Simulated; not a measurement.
# Yb2Ni2Al8, PBE: a self-consistent calculation at fixed positions

Program: an electronic-structure code (development build), plane waves with its own PAW datasets. The cell is a known structure type with other elements put in, then strained and with its atoms displaced. It was generated, and needn't be a real material.

## Input

Lengths are in Å, energies in eV and positions fractional. Keys for the starting density, mixing and convergence are left out.

```yaml
crystal:
  lattice:
    - [3.860903, 0.000569, -0.008661]
    - [1.929369, -7.374468, -0.00264]
    - [0.013982, 0.001435, -6.217159]
  atoms:
    - { symbol: Yb, position: [0.368022, 0.219038, 0.713568] }
    - { symbol: Yb, position: [0.681128, 0.761999, 0.275788] }
    - { symbol: Ni, position: [0.71415, 0.539703, 0.75546] }
    - { symbol: Ni, position: [0.207006, 0.433244, 0.212076] }
    - { symbol: Al, position: [0.195207, 0.62981, 0.934134] }
    - { symbol: Al, position: [0.803679, 0.372641, 0.454496] }
    - { symbol: Al, position: [0.78624, 0.393293, 0.031874] }
    - { symbol: Al, position: [0.177177, 0.643885, 0.549387] }
    - { symbol: Al, position: [0.566391, 0.865103, 0.744078] }
    - { symbol: Al, position: [0.408802, 0.151035, 0.229899] }
    - { symbol: Al, position: [0.954966, 0.014949, 0.981468] }
    - { symbol: Al, position: [0.02146, 0.982609, 0.46831] }
kpoints:
  mp_grid: { grid: [5, 3, 3], shift: [0.0, 0.0, 0.5] }
magnetization:
  spin_polarized: false
scf:
  occupations: { method: fermi_dirac }
  lower_state_search: "off"
hamiltonian:
  pseudopotentials: { kind: paw }
  xc: pbe
basis:
  ecutwfc: 420
```

## Result

- Free energy: -43571.2515 eV per cell, -3630.9376 eV per atom (its zero depends on the PAW datasets)
- Energy extrapolated to zero smearing: -43571.1367 eV per cell
- Valence electrons: 108
- k-points at the start of the run: 23
- Spin: not polarised

Electrons near each atom are the smooth valence density's integral over a sphere (radii in Å: Yb 1.40, Ni 1.38, Al 1.40). The spheres may overlap, only waves up to 11 Å⁻¹ are summed, and the values aren't ionic charges.

| Atom | Electrons |
|---|---|
| Yb 1 | 22.34 |
| Yb 2 | 22.38 |
| Ni 3 | 18.47 |
| Ni 4 | 18.44 |
| Al 5 | 2.73 |
| Al 6 | 2.60 |
| Al 7 | 3.15 |
| Al 8 | 2.66 |
| Al 9 | 2.45 |
| Al 10 | 2.59 |
| Al 11 | 2.28 |
| Al 12 | 2.39 |

Long-wave Fourier components of the smooth valence density, as its integral over the cell times exp(-iG·r), in electrons:

| h k l | d, Å | Re | Im |
|---|---|---|---|
| 0 1 0 | 7.375 | -25.2 | -2.10 |
| 0 0 1 | 6.217 | -3.70 | 0.51 |
| 0 1 -1 | 4.755 | -30.4 | -1.55 |
| 0 1 1 | 4.752 | 19.8 | 0.10 |
| 1 0 0 | 3.735 | -17.8 | 3.42 |
| 1 1 0 | 3.735 | -40.9 | -0.13 |
| 0 2 0 | 3.687 | -10.5 | -0.14 |
| 1 0 1 | 3.208 | 5.01 | -13.2 |
| 1 1 1 | 3.208 | 13.7 | 11.2 |
| 1 0 -1 | 3.196 | 3.68 | 8.93 |
| 1 1 -1 | 3.196 | -6.24 | -8.87 |
| 0 2 -1 | 3.172 | -16.0 | -1.61 |
| 0 2 1 | 3.171 | 34.5 | 7.43 |
| 0 0 2 | 3.109 | -55.3 | -7.10 |

This state isn't known to be the ground state.
